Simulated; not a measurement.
# Pb4Co4O12, PBE +U: a self-consistent calculation at fixed positions

Program: an electronic-structure code (development build), plane waves with its own PAW datasets. The cell is a known structure type with other elements put in, at an estimated volume. It was generated, and needn't be a real material.

## Input

Lengths are in Å, energies in eV and positions fractional. Keys for the starting density, mixing and convergence are left out.

```yaml
crystal:
  lattice:
    - [2.79700127, 1.61484721, 4.64204502]
    - [-2.79700127, 4.84454063, 0.0]
    - [2.79700127, 8.07423406, -4.64204502]
  atoms:
    - { symbol: Pb, position: [0.0, 0.0, 0.0] }
    - { symbol: Pb, position: [0.5, 0.0, 0.5] }
    - { symbol: Pb, position: [0.0, 0.5, 0.5] }
    - { symbol: Pb, position: [0.5, 0.5, 0.0] }
    - { symbol: Co, position: [0.4425, 0.22125, 0.77875], spin: 3.0 }
    - { symbol: Co, position: [0.9425, 0.22125, 0.27875], spin: 3.0 }
    - { symbol: Co, position: [0.4425, 0.72125, 0.27875], spin: 3.0 }
    - { symbol: Co, position: [0.9425, 0.72125, 0.77875], spin: 3.0 }
    - { symbol: O, position: [0.13021, 0.52208, 0.27097] }
    - { symbol: O, position: [0.63021, 0.52208, 0.77097] }
    - { symbol: O, position: [0.39761, 0.40118, 0.53837] }
    - { symbol: O, position: [0.89761, 0.40118, 0.03837] }
    - { symbol: O, position: [0.19066, 0.93598, 0.33142] }
    - { symbol: O, position: [0.69066, 0.93598, 0.83142] }
    - { symbol: O, position: [0.39761, 0.02208, 0.03837] }
    - { symbol: O, position: [0.89761, 0.02208, 0.53837] }
    - { symbol: O, position: [0.19066, 0.90118, 0.83142] }
    - { symbol: O, position: [0.69066, 0.90118, 0.33142] }
    - { symbol: O, position: [0.13021, 0.43598, 0.77097] }
    - { symbol: O, position: [0.63021, 0.43598, 0.27097] }
kpoints:
  mp_grid: { grid: [3, 4, 3], shift: [0.5, 0.5, 0.5] }
magnetization:
  spin_polarized: true
scf:
  occupations: { method: fermi_dirac }
hamiltonian:
  pseudopotentials: { kind: paw }
  xc: pbe
  hubbard:
    projectors: all-electron-ortho-atomic
    sites: [{ species: Co, l: d, u_eff: 1.81 }]
basis:
  ecutwfc: 420
```

## Result

- Free energy: -74921.2560 eV per cell, -3746.0628 eV per atom (its zero depends on the PAW datasets)
- Energy extrapolated to zero smearing: -74921.0851 eV per cell
- Valence electrons: 196
- k-points at the start of the run: 18 (the crystal's symmetry wasn't imposed)
- Spin: collinear
- Total spin moment of the cell: about 5.4 μB

Electrons near each atom are the smooth valence density's integral over a sphere (radii in Å: Pb 1.40, Co 1.39, O 0.95). The spheres may overlap, only waves up to 11 Å⁻¹ are summed, and the values aren't ionic charges. The spin moments are the program's own, from other spheres that don't overlap.

| Atom | Electrons | Spin moment, μB |
|---|---|---|
| Pb 1 | 11.90 | -0.01 |
| Pb 2 | 11.90 | -0.01 |
| Pb 3 | 11.90 | -0.01 |
| Pb 4 | 11.90 | -0.01 |
| Co 5 | 16.91 | 0.44 |
| Co 6 | 16.91 | 0.44 |
| Co 7 | 16.82 | 2.21 |
| Co 8 | 16.82 | 2.21 |
| O 9 | 5.57 | -0.04 |
| O 10 | 5.57 | -0.04 |
| O 11 | 5.57 | -0.04 |
| O 12 | 5.57 | -0.04 |
| O 13 | 5.58 | -0.04 |
| O 14 | 5.58 | -0.04 |
| O 15 | 5.58 | 0.01 |
| O 16 | 5.58 | 0.01 |
| O 17 | 5.58 | 0.01 |
| O 18 | 5.58 | 0.01 |
| O 19 | 5.58 | 0.01 |
| O 20 | 5.58 | 0.01 |

Long-wave Fourier components of the smooth valence density, as its integral over the cell times exp(-iG·r), in electrons:

| h k l | d, Å | Re | Im |
|---|---|---|---|
| 1 0 -1 | 4.642 | -0.04 | 0.06 |
| 1 0 1 | 4.576 | 0.03 | -0.11 |
| 0 1 0 | 4.576 | 0.03 | -0.11 |
| 0 1 2 | 4.576 | 0.03 | 0.11 |
| 0 0 2 | 3.977 | -26.8 | 32.8 |
| 1 -1 -1 | 3.977 | -26.8 | -32.8 |
| 1 1 1 | 3.977 | -26.8 | -32.8 |
| 2 0 0 | 2.827 | 55.3 | 19.7 |
| 1 1 -1 | 2.827 | 55.3 | 19.7 |
| 1 -1 -3 | 2.827 | 55.3 | 19.7 |
| 1 -1 1 | 2.797 | 56.7 | 0.00 |
| 1 1 3 | 2.797 | 56.7 | 0.00 |
| 0 2 2 | 2.797 | 56.6 | 0.00 |
| 1 0 -3 | 2.415 | -0.02 | 0.02 |

This state isn't known to be the ground state.
